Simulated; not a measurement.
# OsCl2, LDA: a self-consistent calculation at fixed positions

Program: an electronic-structure code (development build), plane waves with its own PAW datasets. The cell is a known structure type with other elements put in, at an estimated volume. It was generated, and needn't be a real material.

## Input

Lengths are in Å, energies in eV and positions fractional. Keys for the starting density, mixing and convergence are left out.

```yaml
crystal:
  lattice:
    - [3.5655809, 0.0, 0.0]
    - [-1.78278994, 3.08788756, 0.0]
    - [0.0, -2.05858768, 5.9375162]
  atoms:
    - { symbol: Os, position: [0.0, 0.0, 0.0] }
    - { symbol: Cl, position: [0.2551, 0.5102, 0.7653] }
    - { symbol: Cl, position: [0.7449, 0.4898, 0.2347] }
kpoints:
  mp_grid: { grid: [6, 6, 3], shift: [0.0, 0.0, 0.5] }
magnetization:
  spin_polarized: false
scf:
  occupations: { method: fermi_dirac }
  lower_state_search: "off"
hamiltonian:
  pseudopotentials: { kind: paw }
  xc: lda
basis:
  ecutwfc: 420
```

## Result

- Free energy: -13205.5762 eV per cell, -4401.8587 eV per atom (its zero depends on the PAW datasets)
- Energy extrapolated to zero smearing: -13205.5677 eV per cell
- Valence electrons: 30
- k-points at the start of the run: 34
- Spin: not polarised

Electrons near each atom are the smooth valence density's integral over a sphere (radii in Å: Os 1.40, Cl 1.28). The spheres may overlap, only waves up to 11 Å⁻¹ are summed, and the values aren't ionic charges.

| Atom | Electrons |
|---|---|
| Os 1 | 14.73 |
| Cl 2 | 6.23 |
| Cl 3 | 6.23 |

Long-wave Fourier components of the smooth valence density, as its integral over the cell times exp(-iG·r), in electrons:

| h k l | d, Å | Re | Im |
|---|---|---|---|
| 0 0 1 | 5.938 | 14.8 | 0.00 |
| 0 1 -1 | 3.042 | 9.01 | 0.00 |
| 1 -1 0 | 3.042 | 9.01 | 0.00 |
| 1 0 0 | 3.042 | 9.01 | 0.00 |
| 0 0 2 | 2.969 | 2.47 | 0.00 |
| 0 1 0 | 2.917 | 2.28 | 0.00 |
| 1 -1 1 | 2.917 | 2.28 | 0.00 |
| 1 0 -1 | 2.917 | 2.28 | 0.00 |
| 0 1 -2 | 2.538 | 12.5 | 0.00 |
| 1 -1 -1 | 2.538 | 12.5 | 0.00 |
| 1 0 1 | 2.538 | 12.5 | 0.00 |
| 1 -1 2 | 2.333 | 5.99 | 0.00 |
| 0 1 1 | 2.333 | 5.99 | 0.00 |
| 1 0 -2 | 2.333 | 5.99 | 0.00 |

This state isn't known to be the ground state.
